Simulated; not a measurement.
# FeP, PBE: a self-consistent calculation at fixed positions

Program: an electronic-structure code (development build), plane waves with its own PAW datasets. The cell is a known structure type with other elements put in, at an estimated volume. It was generated, and needn't be a real material.

## Input

Lengths are in Å, energies in eV and positions fractional. Keys for the starting density, mixing and convergence are left out.

```yaml
crystal:
  lattice:
    - [0.0, 2.49115858, 2.49115858]
    - [2.49115858, 0.0, 2.49115858]
    - [2.49115858, 2.49115858, 0.0]
  atoms:
    - { symbol: Fe, position: [0.0, 0.0, 0.0], spin: 5.0 }
    - { symbol: P, position: [0.5, 0.5, 0.5] }
kpoints:
  mp_grid: { grid: [6, 6, 6], shift: [0.0, 0.0, 0.0] }
magnetization:
  spin_polarized: true
scf:
  occupations: { method: fermi_dirac }
hamiltonian:
  pseudopotentials: { kind: paw }
  xc: pbe
basis:
  ecutwfc: 420
```

## Result

- Free energy: -5235.9500 eV per cell, -2617.9750 eV per atom (its zero depends on the PAW datasets)
- Energy extrapolated to zero smearing: -5235.9014 eV per cell
- Valence electrons: 21
- k-points at the start of the run: 16
- Spin: collinear
- Total spin moment of the cell: about 2.6 μB

Electrons near each atom are the smooth valence density's integral over a sphere (radii in Å: Fe 1.40, P 1.39). The spheres may overlap, only waves up to 11 Å⁻¹ are summed, and the values aren't ionic charges. The spin moments are the program's own, from other spheres that don't overlap.

| Atom | Electrons | Spin moment, μB |
|---|---|---|
| Fe 1 | 15.51 | 2.59 |
| P 2 | 4.57 | -0.03 |

Long-wave Fourier components of the smooth valence density, as its integral over the cell times exp(-iG·r), in electrons:

| h k l | d, Å | Re | Im |
|---|---|---|---|
| 0 0 1 | 2.877 | 9.51 | 0.00 |
| 0 1 0 | 2.877 | 9.51 | 0.00 |
| 1 0 0 | 2.877 | 9.51 | 0.00 |
| 1 1 1 | 2.877 | 9.51 | 0.00 |
| 0 1 1 | 2.491 | 11.1 | 0.00 |
| 1 0 1 | 2.491 | 11.1 | 0.00 |
| 1 1 0 | 2.491 | 11.1 | 0.00 |
| 0 1 -1 | 1.762 | 7.36 | 0.00 |
| 1 0 -1 | 1.762 | 7.36 | 0.00 |
| 1 1 2 | 1.762 | 7.36 | 0.00 |
| 1 -1 0 | 1.762 | 7.36 | 0.00 |
| 1 2 1 | 1.762 | 7.36 | 0.00 |
| 2 1 1 | 1.762 | 7.36 | 0.00 |
| 0 1 2 | 1.502 | 6.17 | 0.00 |

This state isn't known to be the ground state.
